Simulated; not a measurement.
# La3HIn, PBE: a self-consistent calculation at fixed positions

Program: an electronic-structure code (development build), plane waves with its own PAW datasets. The cell is a known structure type with other elements put in, then strained and with its atoms displaced. It was generated, and needn't be a real material.

## Input

Lengths are in Å, energies in eV and positions fractional. Keys for the starting density, mixing and convergence are left out.

```yaml
crystal:
  lattice:
    - [5.101334, 0.017152, -0.058126]
    - [0.017152, 5.168739, -0.007415]
    - [-0.058126, -0.007415, 5.303295]
  atoms:
    - { symbol: La, position: [0.456192, 0.526295, 0.03318] }
    - { symbol: La, position: [0.988307, 0.497457, 0.457104] }
    - { symbol: La, position: [0.458487, 0.055314, 0.511398] }
    - { symbol: H, position: [0.427839, 0.482228, 0.444542] }
    - { symbol: In, position: [0.959347, 0.997933, 0.996905] }
kpoints:
  mp_grid: { grid: [4, 4, 4], shift: [0.5, 0.0, 0.5] }
magnetization:
  spin_polarized: false
scf:
  occupations: { method: gaussian, width: 0.234 }
  lower_state_search: "off"
hamiltonian:
  pseudopotentials: { kind: paw }
  xc: pbe
basis:
  ecutwfc: 420
```

## Result

- Free energy: -24365.4004 eV per cell, -4873.0801 eV per atom (its zero depends on the PAW datasets)
- Energy extrapolated to zero smearing: -24365.3221 eV per cell
- Valence electrons: 47
- k-points at the start of the run: 32
- Spin: not polarised

Electrons near each atom are the smooth valence density's integral over a sphere (radii in Å: La 1.40, H 0.66, In 1.40). The spheres may overlap, only waves up to 11 Å⁻¹ are summed, and the values aren't ionic charges.

| Atom | Electrons |
|---|---|
| La 1 | 8.29 |
| La 2 | 8.31 |
| La 3 | 8.28 |
| H 4 | 0.69 |
| In 5 | 11.42 |

Long-wave Fourier components of the smooth valence density, as its integral over the cell times exp(-iG·r), in electrons:

| h k l | d, Å | Re | Im |
|---|---|---|---|
| 0 0 1 | 5.302 | 2.41 | -3.25 |
| 0 1 0 | 5.169 | 1.90 | -1.46 |
| 1 0 0 | 5.100 | 2.55 | -1.16 |
| 1 0 -1 | 3.717 | 4.52 | 2.46 |
| 0 1 -1 | 3.706 | 4.35 | -0.36 |
| 0 1 1 | 3.696 | 4.87 | 6.40 |
| 1 1 0 | 3.643 | 3.86 | 3.44 |
| 1 0 1 | 3.635 | 3.93 | 1.94 |
| 1 -1 0 | 3.618 | 4.50 | 1.30 |
| 1 1 -1 | 3.028 | 18.4 | 2.15 |
| 1 -1 -1 | 3.008 | 16.7 | 5.79 |
| 1 1 1 | 2.978 | 18.2 | 1.81 |
| 1 -1 1 | 2.970 | 17.4 | 5.55 |
| 0 0 2 | 2.651 | 15.8 | 0.69 |

This state isn't known to be the ground state.
